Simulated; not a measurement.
# Li2Ca4Br2O6, r2SCAN: a self-consistent calculation at fixed positions

Program: an electronic-structure code (development build), plane waves with its own PAW datasets. The cell is a known structure type with other elements put in, at an estimated volume. It was generated, and needn't be a real material.

## Input

Lengths are in Å, energies in eV and positions fractional. Keys for the starting density, mixing and convergence are left out.

```yaml
crystal:
  lattice:
    - [3.741388, 0.0, 0.0]
    - [-1.870694, 3.240139, 0.0]
    - [0.0, 0.0, 17.948945]
  atoms:
    - { symbol: Li, position: [0.66667, 0.33333, 0.75] }
    - { symbol: Li, position: [0.33333, 0.66667, 0.25] }
    - { symbol: Ca, position: [0.33333, 0.66667, 0.60842] }
    - { symbol: Ca, position: [0.66667, 0.33333, 0.10842] }
    - { symbol: Ca, position: [0.33333, 0.66667, 0.89158] }
    - { symbol: Ca, position: [0.66667, 0.33333, 0.39158] }
    - { symbol: Br, position: [0.0, 0.0, 0.5] }
    - { symbol: Br, position: [0.0, 0.0, 0.0] }
    - { symbol: O, position: [0.66667, 0.33333, 0.6353] }
    - { symbol: O, position: [0.33333, 0.66667, 0.1353] }
    - { symbol: O, position: [0.66667, 0.33333, 0.8647] }
    - { symbol: O, position: [0.33333, 0.66667, 0.3647] }
    - { symbol: O, position: [0.33333, 0.66667, 0.75] }
    - { symbol: O, position: [0.66667, 0.33333, 0.25] }
kpoints:
  mp_grid: { grid: [6, 6, 1], shift: [0.0, 0.0, 0.0] }
magnetization:
  spin_polarized: false
scf:
  occupations: { method: cold, width: 0.023 }
  lower_state_search: "off"
hamiltonian:
  pseudopotentials: { kind: paw }
  xc: r2scan
basis:
  ecutwfc: 500
```

## Result

- Free energy: -16704.6116 eV per cell, -1193.1865 eV per atom (its zero depends on the PAW datasets)
- Energy extrapolated to zero smearing: -16704.6111 eV per cell
- Valence electrons: 96
- k-points at the start of the run: 7
- Spin: not polarised

Electrons near each atom are the smooth valence density's integral over a sphere (radii in Å: Li 1.40, Ca 1.40, Br 1.40, O 0.95). The spheres may overlap, only waves up to 11 Å⁻¹ are summed, and the values aren't ionic charges.

| Atom | Electrons |
|---|---|
| Li 1 | 3.10 |
| Li 2 | 3.10 |
| Ca 3 | 8.72 |
| Ca 4 | 8.72 |
| Ca 5 | 8.72 |
| Ca 6 | 8.72 |
| Br 7 | 6.25 |
| Br 8 | 6.25 |
| O 9 | 5.60 |
| O 10 | 5.60 |
| O 11 | 5.60 |
| O 12 | 5.60 |
| O 13 | 5.40 |
| O 14 | 5.40 |

Long-wave Fourier components of the smooth valence density, as its integral over the cell times exp(-iG·r), in electrons:

| h k l | d, Å | Re | Im |
|---|---|---|---|
| 0 0 2 | 8.975 | -0.11 | 0.00 |
| 0 0 4 | 4.487 | -23.2 | 0.00 |
| 0 1 0 | 3.240 | -21.6 | 0.00 |
| 1 0 0 | 3.240 | -21.6 | 0.00 |
| 1 -1 0 | 3.240 | -21.6 | 0.00 |
| 0 1 1 | 3.189 | -5.34 | 0.00 |
| 0 1 -1 | 3.189 | 5.34 | 0.00 |
| 1 0 1 | 3.189 | 5.34 | 0.00 |
| 1 0 -1 | 3.189 | -5.34 | 0.00 |
| 1 -1 1 | 3.189 | -5.34 | 0.00 |
| 1 -1 -1 | 3.189 | 5.34 | 0.00 |
| 0 1 2 | 3.048 | 11.1 | 0.00 |
| 0 1 -2 | 3.048 | 11.1 | 0.00 |
| 1 0 2 | 3.048 | 11.1 | 0.00 |

This state isn't known to be the ground state.
